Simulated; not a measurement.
# Ag2Te4Ga2, r2SCAN: a self-consistent calculation at fixed positions

Program: an electronic-structure code (development build), plane waves with its own PAW datasets. The cell is a known structure type with other elements put in, at an estimated volume, with no exact symmetry. It was generated, and needn't be a real material.

## Input

Lengths are in Å, energies in eV and positions fractional. Keys for the starting density, mixing and convergence are left out.

```yaml
crystal:
  lattice:
    - [-0.01664868, 5.96994715, -0.00559077]
    - [5.99646441, -0.01664868, -0.01539654]
    - [3.00520421, 2.98220411, -5.93564588]
  atoms:
    - { symbol: Ag, position: [0.999045, 0.969708, 0.997929] }
    - { symbol: Ag, position: [0.739787, 0.239121, 0.497424] }
    - { symbol: Te, position: [0.435407, 0.439702, 0.70253] }
    - { symbol: Te, position: [0.637448, 0.154775, 0.221799] }
    - { symbol: Te, position: [0.886186, 0.922392, 0.718026] }
    - { symbol: Te, position: [0.138564, 0.662579, 0.232374] }
    - { symbol: Ga, position: [0.45426, 0.461266, 0.036229] }
    - { symbol: Ga, position: [0.274694, 0.804861, 0.479629] }
kpoints:
  mp_grid: { grid: [4, 4, 3], shift: [0.0, 0.5, 0.0] }
magnetization:
  spin_polarized: false
scf:
  occupations: { method: fermi_dirac }
  lower_state_search: "off"
hamiltonian:
  pseudopotentials: { kind: paw }
  xc: r2scan
basis:
  ecutwfc: 500
```

## Result

- Free energy: -50767.5586 eV per cell, -6345.9448 eV per atom (its zero depends on the PAW datasets)
- Energy extrapolated to zero smearing: -50767.5584 eV per cell
- Valence electrons: 128
- k-points at the start of the run: 24
- Spin: not polarised

Electrons near each atom are the smooth valence density's integral over a sphere (radii in Å: Ag 1.40, Te 1.40, Ga 1.40). The spheres may overlap, only waves up to 11 Å⁻¹ are summed, and the values aren't ionic charges.

| Atom | Electrons |
|---|---|
| Ag 1 | 18.39 |
| Ag 2 | 18.48 |
| Te 3 | 14.31 |
| Te 4 | 14.41 |
| Te 5 | 14.41 |
| Te 6 | 14.38 |
| Ga 7 | 12.24 |
| Ga 8 | 12.21 |

Long-wave Fourier components of the smooth valence density, as the integral over the cell of the density times exp(-iG·r), in electrons:

| h k l | d, Å | Re | Im |
|---|---|---|---|
| 0 0 1 | 5.925 | -3.04 | -4.58 |
| 0 1 1 | 5.362 | 1.99 | 7.39 |
| 0 1 0 | 5.339 | 10.1 | -3.73 |
| 1 0 1 | 5.336 | 4.20 | -6.91 |
| 1 0 0 | 5.327 | 0.70 | 5.60 |
| 1 -1 0 | 4.242 | -0.15 | -4.34 |
| 1 1 1 | 4.219 | 1.33 | 11.9 |
| 1 -1 -1 | 3.453 | 43.6 | -41.5 |
| 1 -1 1 | 3.446 | 32.8 | 38.8 |
| 1 1 2 | 3.445 | 44.4 | -38.0 |
| 1 1 0 | 3.429 | 61.1 | 41.9 |
| 0 1 2 | 3.307 | 4.28 | 0.02 |
| 1 0 2 | 3.297 | 5.63 | 6.61 |
| 1 0 -1 | 3.291 | 12.0 | -7.40 |

This state isn't known to be the ground state.
